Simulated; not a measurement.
# Si4Cu4Lu4, a composed functional: a self-consistent calculation at fixed positions

Program: an electronic-structure code (development build), plane waves with its own PAW datasets. The cell is strained, with displaced atoms. It was generated, and needn't be a real material.

## Input

Lengths are in Å, energies in eV and positions fractional. Keys for the starting density, mixing and convergence are left out.

```yaml
crystal:
  lattice:
    - [6.334763, 3.727902, 0.120753]
    - [-2.054861, 3.629648, 0.127068]
    - [-0.005382, 0.247001, 7.222824]
  atoms:
    - { symbol: Si, position: [0.14731, 0.522778, 0.776441] }
    - { symbol: Si, position: [0.653172, 0.011261, 0.753634] }
    - { symbol: Si, position: [0.346617, 0.979502, 0.235646] }
    - { symbol: Si, position: [0.836261, 0.478407, 0.252138] }
    - { symbol: Cu, position: [0.158319, 0.500608, 0.245975] }
    - { symbol: Cu, position: [0.68159, 0.98256, 0.253111] }
    - { symbol: Cu, position: [0.337025, 0.008638, 0.735368] }
    - { symbol: Cu, position: [0.82917, 0.531645, 0.735954] }
    - { symbol: Lu, position: [0.001667, 0.960432, 0.003097] }
    - { symbol: Lu, position: [0.506485, 0.505516, 0.978002] }
    - { symbol: Lu, position: [0.98954, 0.992064, 0.507949] }
    - { symbol: Lu, position: [0.492165, 0.484826, 0.517768] }
kpoints:
  mp_grid: { grid: [3, 4, 3], shift: [0.0, 0.5, 0.5] }
magnetization:
  spin_polarized: false
scf:
  occupations: { method: fermi_dirac, width: 0.0257 }
  lower_state_search: "off"
hamiltonian:
  pseudopotentials: { kind: paw }
  xc:
    exchange: { pbe: { weight: 1.0, kappa: 0.76, mu: 0.1517 } }
    correlation: pbesol
basis:
  ecutwfc: 420
```

## Result

- Free energy: -87522.0988 eV per cell, -7293.5082 eV per atom (its zero depends on the PAW datasets)
- Energy extrapolated to zero smearing: -87522.0936 eV per cell
- Valence electrons: 192
- k-points at the start of the run: 18
- Spin: not polarised

Electrons near each atom are the smooth valence density's integral over a sphere (radii in Å: Si 1.40, Cu 1.40, Lu 1.40). The spheres may overlap, only waves up to 11 Å⁻¹ are summed, and the values aren't ionic charges.

| Atom | Electrons |
|---|---|
| Si 1 | 3.45 |
| Si 2 | 3.55 |
| Si 3 | 3.33 |
| Si 4 | 3.46 |
| Cu 5 | 18.70 |
| Cu 6 | 18.74 |
| Cu 7 | 18.78 |
| Cu 8 | 18.81 |
| Lu 9 | 22.91 |
| Lu 10 | 22.89 |
| Lu 11 | 22.87 |
| Lu 12 | 22.87 |

Long-wave Fourier components of the smooth valence density, as the integral over the cell of the density times exp(-iG·r), in electrons:

| h k l | d, Å | Re | Im |
|---|---|---|---|
| 1 0 0 | 7.346 | 1.45 | 2.99 |
| 0 0 1 | 7.210 | -2.32 | 6.25 |
| 1 0 1 | 5.231 | 1.42 | -8.41 |
| 1 0 -1 | 5.065 | -0.04 | 6.53 |
| 0 1 0 | 4.165 | -0.32 | 9.11 |
| 0 1 1 | 3.704 | -1.88 | 2.33 |
| 2 0 0 | 3.673 | 40.8 | 3.14 |
| 1 1 0 | 3.647 | 36.2 | 9.61 |
| 0 0 2 | 3.605 | 5.47 | -7.07 |
| 1 -1 0 | 3.599 | 44.8 | -6.41 |
| 0 1 -1 | 3.516 | -0.94 | 9.60 |
| 1 1 1 | 3.348 | 45.9 | 3.28 |
| 2 0 1 | 3.316 | -44.9 | -2.41 |
| 1 0 2 | 3.278 | -1.63 | -4.30 |

This state isn't known to be the ground state.
